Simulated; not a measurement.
# S8Na4As4, r2SCAN: a self-consistent calculation at fixed positions

Program: an electronic-structure code (development build), plane waves with its own PAW datasets. The cell is a slab in vacuum. It was generated, and needn't be a real material.

## Input

Lengths are in Å, energies in eV and positions fractional. Keys for the starting density, mixing and convergence are left out.

```yaml
crystal:
  lattice:
    - [5.579504, 0.0, 0.0]
    - [-0.083545, 11.327421, 0.0]
    - [0.0, 0.0, 15.856566]
  atoms:
    - { symbol: S, position: [0.244406, 0.867714, 0.135518] }
    - { symbol: S, position: [0.294141, 0.376299, 0.079056] }
    - { symbol: S, position: [0.783464, 0.128818, 0.069923] }
    - { symbol: S, position: [0.746445, 0.617699, 0.136165] }
    - { symbol: Na, position: [0.738923, 0.874036, 0.104556] }
    - { symbol: Na, position: [0.778045, 0.373418, 0.101447] }
    - { symbol: Na, position: [0.279565, 0.12363, 0.107097] }
    - { symbol: Na, position: [0.25941, 0.624592, 0.097896] }
    - { symbol: S, position: [0.666905, 0.838685, 0.294815] }
    - { symbol: S, position: [0.908087, 0.337336, 0.268996] }
    - { symbol: S, position: [0.3973, 0.163945, 0.271498] }
    - { symbol: S, position: [0.183875, 0.659671, 0.289803] }
    - { symbol: As, position: [0.268022, 0.850649, 0.265788] }
    - { symbol: As, position: [0.312346, 0.364682, 0.296206] }
    - { symbol: As, position: [0.819468, 0.157144, 0.300531] }
    - { symbol: As, position: [0.748688, 0.634175, 0.270518] }
kpoints:
  mp_grid: { grid: [3, 2, 1], shift: [0.0, 0.0, 0.0] }
magnetization:
  spin_polarized: false
scf:
  occupations: { method: cold, width: 0.0127 }
  lower_state_search: "off"
hamiltonian:
  pseudopotentials: { kind: paw }
  xc: r2scan
basis:
  ecutwfc: 500
```

## Result

- Free energy: -32664.0827 eV per cell, -2041.5052 eV per atom (its zero depends on the PAW datasets)
- Energy extrapolated to zero smearing: -32664.0827 eV per cell
- Valence electrons: 144
- k-points at the start of the run: 4
- Spin: not polarised

Electrons near each atom are the smooth valence density's integral over a sphere (radii in Å: S 1.32, Na 1.40, As 1.40). The spheres may overlap, only waves up to 11 Å⁻¹ are summed, and the values aren't ionic charges.

| Atom | Electrons |
|---|---|
| S 1 | 5.52 |
| S 2 | 5.07 |
| S 3 | 5.07 |
| S 4 | 5.44 |
| Na 5 | 8.22 |
| Na 6 | 8.29 |
| Na 7 | 8.26 |
| Na 8 | 8.25 |
| S 9 | 5.32 |
| S 10 | 5.40 |
| S 11 | 5.23 |
| S 12 | 5.34 |
| As 13 | 14.37 |
| As 14 | 13.75 |
| As 15 | 13.89 |
| As 16 | 14.03 |

Long-wave Fourier components of the smooth valence density, as the integral over the cell of the density times exp(-iG·r), in electrons:

| h k l | d, Å | Re | Im |
|---|---|---|---|
| 0 0 1 | 15.857 | 29.7 | -115 |
| 0 1 0 | 11.327 | -3.10 | -0.66 |
| 0 1 1 | 9.217 | 2.46 | 3.65 |
| 0 1 -1 | 9.217 | -2.37 | -1.90 |
| 0 0 2 | 7.928 | -55.1 | -21.7 |
| 0 1 2 | 6.495 | 8.32 | -7.63 |
| 0 1 -2 | 6.495 | -4.35 | -6.47 |
| 0 2 0 | 5.664 | -20.9 | 0.39 |
| 1 0 0 | 5.579 | -2.67 | -0.62 |
| 0 2 1 | 5.334 | 4.81 | 20.1 |
| 0 2 -1 | 5.334 | 3.31 | -19.5 |
| 0 0 3 | 5.285 | 20.9 | 10.3 |
| 1 0 1 | 5.263 | -1.92 | 1.72 |
| 1 0 -1 | 5.263 | 0.01 | -2.58 |

This state isn't known to be the ground state.
